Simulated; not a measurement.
# KF3, PBE: a self-consistent calculation at fixed positions

Program: an electronic-structure code (development build), plane waves with its own PAW datasets. The system is an isolated atom, molecule or cluster in a periodic box.

## Input

Lengths are in Å, energies in eV and positions fractional. Keys for the starting density, mixing and convergence are left out.

```yaml
crystal:
  lattice:
    - [11.527905, 0.0, 0.0]
    - [0.0, 11.903702, 0.0]
    - [0.0, 0.0, 10.768167]
  atoms:
    - { symbol: K, position: [0.496756834, 0.551358044, 0.492139845] }
    - { symbol: F, position: [0.651676416, 0.658267486, 0.372899227] }
    - { symbol: F, position: [0.348323584, 0.662672914, 0.627100773] }
    - { symbol: F, position: [0.490586209, 0.337327086, 0.484420004] }
kpoints:
  mp_grid: { grid: [1, 1, 1], shift: [0.0, 0.0, 0.0] }
magnetization:
  spin_polarized: false
scf:
  occupations: { method: fermi_dirac }
  lower_state_search: "off"
hamiltonian:
  pseudopotentials: { kind: paw }
  xc: pbe
basis:
  ecutwfc: 420
```

## Result

- Free energy: -3957.3747 eV per cell, -989.3437 eV per atom (its zero depends on the PAW datasets)
- Energy extrapolated to zero smearing: -3957.0675 eV per cell
- Valence electrons: 30
- k-points at the start of the run: 1
- Spin: not polarised

Electrons near each atom are the smooth valence density's integral over a sphere (radii in Å: K 1.40, F 0.96). The spheres may overlap, only waves up to 11 Å⁻¹ are summed, and the values aren't ionic charges.

| Atom | Electrons |
|---|---|
| K 1 | 7.81 |
| F 2 | 6.40 |
| F 3 | 6.40 |
| F 4 | 6.40 |

Long-wave Fourier components of the smooth valence density, as its integral over the cell times exp(-iG·r), in electrons:

| h k l | d, Å | Re | Im |
|---|---|---|---|
| 0 1 0 | 11.904 | -18.8 | 8.48 |
| 1 0 0 | 11.528 | -23.3 | -0.58 |
| 0 0 1 | 10.768 | -24.8 | -1.09 |
| 1 1 0 | 8.281 | 15.0 | -3.10 |
| 1 -1 0 | 8.281 | 15.4 | 3.56 |
| 0 1 1 | 7.986 | 15.5 | -3.89 |
| 0 1 -1 | 7.986 | 16.5 | -5.55 |
| 1 0 1 | 7.869 | 28.2 | 1.62 |
| 1 0 -1 | 7.869 | 12.0 | -0.49 |
| 1 1 1 | 6.564 | -16.9 | 6.95 |
| 1 1 -1 | 6.564 | -9.49 | -5.02 |
| 1 -1 1 | 6.564 | -18.4 | -8.99 |
| 1 -1 -1 | 6.564 | -8.98 | 6.01 |
| 0 2 0 | 5.952 | -3.06 | -10.5 |

This state isn't known to be the ground state.
